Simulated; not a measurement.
# AsOC2H5, LDA: a self-consistent calculation at fixed positions

Program: an electronic-structure code (development build), plane waves with its own PAW datasets. The system is an isolated atom, molecule or cluster in a periodic box.

## Input

Lengths are in Å, energies in eV and positions fractional. Keys for the starting density, mixing and convergence are left out.

```yaml
crystal:
  lattice:
    - [14.099848, 0.0, 0.0]
    - [0.0, 13.268379, 0.0]
    - [0.0, 0.0, 12.995956]
  atoms:
    - { symbol: As, position: [0.441801697, 0.521866747, 0.3994126] }
    - { symbol: O, position: [0.461249892, 0.533559636, 0.540808972] }
    - { symbol: C, position: [0.515625399, 0.443037307, 0.573211837] }
    - { symbol: C, position: [0.600993386, 0.469775574, 0.59866084] }
    - { symbol: H, position: [0.402681816, 0.62756931, 0.380237636] }
    - { symbol: H, position: [0.350468439, 0.464671015, 0.405053698] }
    - { symbol: H, position: [0.48359243, 0.37243069, 0.571414283] }
    - { symbol: H, position: [0.637004409, 0.542543412, 0.597733869] }
    - { symbol: H, position: [0.649531561, 0.402899419, 0.619762364] }
kpoints:
  mp_grid: { grid: [1, 1, 1], shift: [0.0, 0.0, 0.0] }
magnetization:
  spin_polarized: false
scf:
  occupations: { method: gaussian, width: 0.0412 }
  lower_state_search: "off"
hamiltonian:
  pseudopotentials: { kind: paw }
  xc: lda
basis:
  ecutwfc: 420
```

## Result

- Free energy: -5889.3304 eV per cell, -654.3700 eV per atom (its zero depends on the PAW datasets)
- Energy extrapolated to zero smearing: -5889.3304 eV per cell
- Valence electrons: 34
- k-points at the start of the run: 1
- Spin: not polarised

Electrons near each atom are the smooth valence density's integral over a sphere (radii in Å: As 1.40, O 0.95, C 1.06, H 0.66). The spheres may overlap, only waves up to 11 Å⁻¹ are summed, and the values aren't ionic charges.

| Atom | Electrons |
|---|---|
| As 1 | 14.56 |
| O 2 | 5.72 |
| C 3 | 4.70 |
| C 4 | 4.58 |
| H 5 | 0.68 |
| H 6 | 0.70 |
| H 7 | 0.91 |
| H 8 | 0.84 |
| H 9 | 0.78 |

Long-wave Fourier components of the smooth valence density, as its integral over the cell times exp(-iG·r), in electrons:

| h k l | d, Å | Re | Im |
|---|---|---|---|
| 1 0 0 | 14.100 | -30.0 | -3.90 |
| 0 1 0 | 13.268 | -31.8 | 0.70 |
| 0 0 1 | 12.996 | -28.0 | -2.66 |
| 1 1 0 | 9.663 | 30.2 | 2.98 |
| 1 -1 0 | 9.663 | 26.1 | 4.53 |
| 1 0 1 | 9.556 | 19.1 | 5.96 |
| 1 0 -1 | 9.556 | 30.6 | 0.67 |
| 0 1 1 | 9.284 | 28.9 | 2.16 |
| 0 1 -1 | 9.284 | 23.6 | -3.33 |
| 1 1 1 | 7.754 | -21.9 | -5.30 |
| 1 1 -1 | 7.754 | -27.9 | 0.18 |
| 1 -1 1 | 7.754 | -14.1 | -6.52 |
| 1 -1 -1 | 7.754 | -29.4 | -1.14 |
| 2 0 0 | 7.050 | 20.4 | 7.73 |

This state isn't known to be the ground state.
